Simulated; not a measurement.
# NiSnTh, a composed functional: a self-consistent calculation at fixed positions

Program: an electronic-structure code (development build), plane waves with its own PAW datasets. The cell is strained, with displaced atoms. It was generated, and needn't be a real material.

## Input

Lengths are in Å, energies in eV and positions fractional. Keys for the starting density, mixing and convergence are left out.

```yaml
crystal:
  lattice:
    - [-0.027751, 3.161537, 3.302985]
    - [3.338106, -0.070986, 3.34622]
    - [3.292126, 3.158793, -0.025006]
  atoms:
    - { symbol: Ni, position: [0.980342, 0.979903, 0.089449] }
    - { symbol: Sn, position: [0.243267, 0.214799, 0.308553] }
    - { symbol: Th, position: [0.744616, 0.726965, 0.819095] }
kpoints:
  mp_grid: { grid: [5, 5, 5], shift: [0.0, 0.5, 0.5] }
magnetization:
  spin_polarized: false
scf:
  occupations: { method: fermi_dirac }
  lower_state_search: "off"
hamiltonian:
  pseudopotentials: { kind: paw }
  xc: { exchange: r2scan, correlation: pbe }
basis:
  ecutwfc: 500
```

## Result

- Free energy: -25127.3417 eV per cell, -8375.7806 eV per atom (its zero depends on the PAW datasets)
- Energy extrapolated to zero smearing: -25127.3383 eV per cell
- Valence electrons: 44
- k-points at the start of the run: 63
- Spin: not polarised

Electrons near each atom are the smooth valence density's integral over a sphere (radii in Å: Ni 1.38, Sn 1.40, Th 1.40). The spheres may overlap, only waves up to 11 Å⁻¹ are summed, and the values aren't ionic charges.

| Atom | Electrons |
|---|---|
| Ni 1 | 17.78 |
| Sn 2 | 12.41 |
| Th 3 | 8.54 |

Long-wave Fourier components of the smooth valence density, as its integral over the cell times exp(-iG·r), in electrons:

| h k l | d, Å | Re | Im |
|---|---|---|---|
| 0 1 0 | 3.856 | 16.4 | -2.03 |
| 1 0 0 | 3.789 | 15.2 | -2.28 |
| 0 0 1 | 3.784 | 11.6 | -12.1 |
| 1 1 1 | 3.744 | 13.9 | -0.32 |
| 1 1 0 | 3.337 | 0.74 | 0.41 |
| 0 1 1 | 3.328 | -0.23 | -3.44 |
| 1 0 1 | 3.195 | 0.68 | -1.58 |
| 1 2 1 | 2.362 | 20.0 | -1.67 |
| 1 0 -1 | 2.350 | 16.7 | 10.9 |
| 0 1 -1 | 2.332 | 15.9 | 12.0 |
| 1 -1 0 | 2.331 | 19.8 | -1.36 |
| 2 1 1 | 2.284 | 19.2 | -2.95 |
| 1 1 2 | 2.279 | 14.2 | -12.8 |
| 1 2 0 | 2.022 | 7.63 | 7.46 |

This state isn't known to be the ground state.
